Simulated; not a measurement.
# Yb2Ni2Al4, PBE: a self-consistent calculation at fixed positions

Program: an electronic-structure code (development build), plane waves with its own PAW datasets. The cell is strained, with displaced atoms. It was generated, and needn't be a real material.

## Input

Lengths are in Å, energies in eV and positions fractional. Keys for the starting density, mixing and convergence are left out.

```yaml
crystal:
  lattice:
    - [4.084884, 0.066396, 0.122015]
    - [1.961186, -4.920338, 0.030182]
    - [-0.206086, -0.042542, -6.890619]
  atoms:
    - { symbol: Yb, position: [0.391188, 0.150057, 0.757559] }
    - { symbol: Yb, position: [0.541421, 0.89202, 0.234689] }
    - { symbol: Ni, position: [0.754658, 0.556157, 0.765319] }
    - { symbol: Ni, position: [0.273801, 0.413554, 0.245269] }
    - { symbol: Al, position: [0.162452, 0.693807, 0.949656] }
    - { symbol: Al, position: [0.846174, 0.288522, 0.450827] }
    - { symbol: Al, position: [0.842359, 0.302761, 0.062289] }
    - { symbol: Al, position: [0.157014, 0.673626, 0.55678] }
kpoints:
  mp_grid: { grid: [5, 4, 3], shift: [0.5, 0.0, 0.5] }
magnetization:
  spin_polarized: false
scf:
  occupations: { method: fermi_dirac }
  lower_state_search: "off"
hamiltonian:
  pseudopotentials: { kind: paw }
  xc: pbe
basis:
  ecutwfc: 420
```

## Result

- Free energy: -41423.3110 eV per cell, -5177.9139 eV per atom (its zero depends on the PAW datasets)
- Energy extrapolated to zero smearing: -41423.1431 eV per cell
- Valence electrons: 96
- k-points at the start of the run: 31
- Spin: not polarised

Electrons near each atom are the smooth valence density's integral over a sphere (radii in Å: Yb 1.40, Ni 1.38, Al 1.40). The spheres may overlap, only waves up to 11 Å⁻¹ are summed, and the values aren't ionic charges.

| Atom | Electrons |
|---|---|
| Yb 1 | 22.16 |
| Yb 2 | 22.15 |
| Ni 3 | 17.90 |
| Ni 4 | 17.93 |
| Al 5 | 2.31 |
| Al 6 | 2.23 |
| Al 7 | 2.36 |
| Al 8 | 2.19 |

Long-wave Fourier components of the smooth valence density, as its integral over the cell times exp(-iG·r), in electrons:

| h k l | d, Å | Re | Im |
|---|---|---|---|
| 0 0 1 | 6.881 | 5.28 | -0.05 |
| 0 1 0 | 4.951 | -3.49 | -6.66 |
| 0 1 1 | 4.040 | 12.7 | -4.06 |
| 0 1 -1 | 3.998 | -12.3 | 5.72 |
| 1 0 0 | 3.814 | -31.7 | -6.85 |
| 1 1 0 | 3.729 | -43.4 | -2.71 |
| 0 0 2 | 3.441 | -61.1 | 0.03 |
| 1 0 -1 | 3.424 | 9.78 | -5.06 |
| 1 1 -1 | 3.350 | -17.1 | -0.56 |
| 1 0 1 | 3.254 | -14.4 | 6.58 |
| 1 1 1 | 3.212 | 11.1 | -2.25 |
| 0 1 2 | 2.840 | 3.52 | 2.24 |
| 0 1 -2 | 2.811 | -0.02 | 8.42 |
| 1 0 -2 | 2.634 | 29.4 | 3.90 |

This state isn't known to be the ground state.
